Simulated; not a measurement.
# Rh2F8, r2SCAN: a self-consistent calculation at fixed positions

Program: an electronic-structure code (development build), plane waves with its own PAW datasets. The cell is a known structure type with other elements put in, at an estimated volume. It was generated, and needn't be a real material.

## Input

Lengths are in Å, energies in eV and positions fractional. Keys for the starting density, mixing and convergence are left out.

```yaml
crystal:
  lattice:
    - [0.0, 4.552264, 2.80079]
    - [0.0, -4.552264, 2.80079]
    - [4.702306, 0.0, -2.80079]
  atoms:
    - { symbol: Rh, position: [0.0, 0.0, 0.0] }
    - { symbol: Rh, position: [0.75, 0.25, 0.5] }
    - { symbol: F, position: [0.2787, 0.0055, 0.3182] }
    - { symbol: F, position: [0.6873, 0.9605, 0.6818] }
    - { symbol: F, position: [0.7105, 0.9373, 0.1818] }
    - { symbol: F, position: [0.7555, 0.5287, 0.8182] }
    - { symbol: F, position: [0.7701, 0.4919, 0.326] }
    - { symbol: F, position: [0.1659, 0.4441, 0.674] }
    - { symbol: F, position: [0.1941, 0.4159, 0.174] }
    - { symbol: F, position: [0.2419, 0.0201, 0.826] }
kpoints:
  mp_grid: { grid: [4, 4, 4], shift: [0.5, 0.5, 0.0] }
magnetization:
  spin_polarized: false
scf:
  occupations: { method: gaussian, width: 0.0157 }
  lower_state_search: "off"
hamiltonian:
  pseudopotentials: { kind: paw }
  xc: r2scan
basis:
  ecutwfc: 500
```

## Result

- Free energy: -19301.1541 eV per cell, -1930.1154 eV per atom (its zero depends on the PAW datasets)
- Energy extrapolated to zero smearing: -19301.1512 eV per cell
- Valence electrons: 90
- k-points at the start of the run: 15
- Spin: not polarised

Electrons near each atom are the smooth valence density's integral over a sphere (radii in Å: Rh 1.40, F 0.96). The spheres may overlap, only waves up to 11 Å⁻¹ are summed, and the values aren't ionic charges.

| Atom | Electrons |
|---|---|
| Rh 1 | 17.19 |
| Rh 2 | 17.19 |
| F 3 | 6.74 |
| F 4 | 6.74 |
| F 5 | 6.74 |
| F 6 | 6.74 |
| F 7 | 6.73 |
| F 8 | 6.73 |
| F 9 | 6.73 |
| F 10 | 6.73 |

Long-wave Fourier components of the smooth valence density, as its integral over the cell times exp(-iG·r), in electrons:

| h k l | d, Å | Re | Im |
|---|---|---|---|
| 0 1 0 | 4.255 | 13.4 | -14.4 |
| 0 1 -1 | 4.255 | 14.4 | 13.4 |
| 1 0 0 | 4.255 | 14.4 | 13.4 |
| 1 0 -1 | 4.255 | 13.4 | -14.4 |
| 1 -1 1 | 3.271 | 25.3 | 0.00 |
| 1 -1 -1 | 3.271 | 25.3 | 0.00 |
| 0 1 1 | 2.620 | 9.07 | 9.10 |
| 0 1 -2 | 2.620 | 9.10 | -9.07 |
| 1 0 1 | 2.620 | 9.10 | -9.07 |
| 1 0 -2 | 2.620 | 9.07 | 9.10 |
| 1 -2 0 | 2.567 | 8.56 | -8.63 |
| 1 -2 1 | 2.567 | 8.63 | 8.56 |
| 2 -1 0 | 2.567 | 8.63 | -8.56 |
| 2 -1 -1 | 2.567 | 8.56 | 8.63 |

This state isn't known to be the ground state.
